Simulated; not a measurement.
# Se, r2SCAN: a self-consistent calculation at fixed positions

Program: an electronic-structure code (development build), plane waves with its own PAW datasets. The system is an isolated atom, molecule or cluster in a periodic box.

## Input

Lengths are in Å, energies in eV and positions fractional. Keys for the starting density, mixing and convergence are left out.

```yaml
crystal:
  lattice:
    - [8.744237, 0.0, 0.0]
    - [0.0, 8.389964, 0.0]
    - [0.0, 0.0, 9.013148]
  atoms:
    - { symbol: Se, position: [0.5, 0.5, 0.5], spin: 2.0 }
kpoints:
  mp_grid: { grid: [1, 1, 1], shift: [0.0, 0.0, 0.0] }
magnetization:
  spin_polarized: true
scf:
  occupations: { method: gaussian, width: 0.1236 }
hamiltonian:
  pseudopotentials: { kind: paw }
  xc: r2scan
basis:
  ecutwfc: 500
```

## Result

- Free energy: -5475.5965 eV per cell, -5475.5965 eV per atom (its zero depends on the PAW datasets)
- Energy extrapolated to zero smearing: -5475.5965 eV per cell
- Valence electrons: 16
- k-points at the start of the run: 1 (the crystal's symmetry wasn't imposed)
- Spin: collinear
- Total spin moment of the cell: about 2.0 μB

Electrons near each atom are the smooth valence density's integral over a sphere (radii in Å: Se 1.40). The spheres may overlap, only waves up to 11 Å⁻¹ are summed, and the values aren't ionic charges. The spin moments are the program's own, from other spheres that don't overlap.

| Atom | Electrons | Spin moment, μB |
|---|---|---|
| Se 1 | 14.48 | 2.00 |

Long-wave Fourier components of the smooth valence density, as its integral over the cell times exp(-iG·r), in electrons:

| h k l | d, Å | Re | Im |
|---|---|---|---|
| 0 0 1 | 9.013 | -15.2 | 0.00 |
| 1 0 0 | 8.744 | -15.1 | 0.00 |
| 0 1 0 | 8.390 | -15.1 | 0.00 |
| 1 0 1 | 6.276 | 14.4 | 0.00 |
| 1 0 -1 | 6.276 | 14.3 | 0.00 |
| 0 1 1 | 6.141 | 14.4 | 0.00 |
| 0 1 -1 | 6.141 | 14.3 | 0.00 |
| 1 1 0 | 6.054 | 14.1 | 0.00 |
| 1 -1 0 | 6.054 | 14.4 | 0.00 |
| 1 1 1 | 5.026 | -13.6 | 0.00 |
| 1 1 -1 | 5.026 | -13.4 | 0.00 |
| 1 -1 1 | 5.026 | -13.7 | 0.00 |
| 1 -1 -1 | 5.026 | -13.7 | 0.00 |
| 0 0 2 | 4.507 | 13.3 | 0.00 |

This state isn't known to be the ground state.
